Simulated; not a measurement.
# AuSi2, LDA: a self-consistent calculation at fixed positions

Program: an electronic-structure code (development build), plane waves with its own PAW datasets. The cell is a known structure type with other elements put in, then strained and with its atoms displaced. It was generated, and needn't be a real material.

## Input

Lengths are in Å, energies in eV and positions fractional. Keys for the starting density, mixing and convergence are left out.

```yaml
crystal:
  lattice:
    - [-0.001437, 2.998065, 2.962657]
    - [2.938795, 0.015561, 2.945658]
    - [2.963682, 3.005954, -0.009326]
  atoms:
    - { symbol: Au, position: [0.975584, 0.012361, 0.992327] }
    - { symbol: Si, position: [0.260611, 0.227367, 0.252752] }
    - { symbol: Si, position: [0.727228, 0.767928, 0.73801] }
kpoints:
  mp_grid: { grid: [5, 5, 5], shift: [0.5, 0.5, 0.5] }
magnetization:
  spin_polarized: false
scf:
  occupations: { method: fermi_dirac, width: 0.0107 }
  lower_state_search: "off"
hamiltonian:
  pseudopotentials: { kind: paw }
  xc: lda
basis:
  ecutwfc: 420
```

## Result

- Free energy: -14081.6301 eV per cell, -4693.8767 eV per atom (its zero depends on the PAW datasets)
- Energy extrapolated to zero smearing: -14081.6293 eV per cell
- Valence electrons: 27
- k-points at the start of the run: 63
- Spin: not polarised

Electrons near each atom are the smooth valence density's integral over a sphere (radii in Å: Au 1.40, Si 1.40). The spheres may overlap, only waves up to 11 Å⁻¹ are summed, and the values aren't ionic charges.

| Atom | Electrons |
|---|---|
| Au 1 | 18.25 |
| Si 2 | 3.35 |
| Si 3 | 3.34 |

Long-wave Fourier components of the smooth valence density, as its integral over the cell times exp(-iG·r), in electrons:

| h k l | d, Å | Re | Im |
|---|---|---|---|
| 0 0 1 | 3.444 | 12.9 | 0.62 |
| 1 0 0 | 3.432 | 12.5 | 1.98 |
| 1 1 1 | 3.429 | 13.0 | 1.62 |
| 0 1 0 | 3.405 | 13.2 | -1.00 |
| 1 0 1 | 2.994 | 9.35 | 2.19 |
| 1 1 0 | 2.959 | 9.48 | 0.77 |
| 0 1 1 | 2.952 | 9.50 | -0.42 |
| 1 1 2 | 2.110 | 7.73 | 1.33 |
| 2 1 1 | 2.107 | 7.51 | 2.11 |
| 0 1 -1 | 2.102 | 7.72 | -0.96 |
| 1 0 -1 | 2.099 | 7.71 | 0.80 |
| 1 -1 0 | 2.094 | 7.51 | 1.74 |
| 1 2 1 | 2.080 | 7.63 | 0.36 |
| 1 0 2 | 1.805 | 5.45 | 1.43 |

This state isn't known to be the ground state.
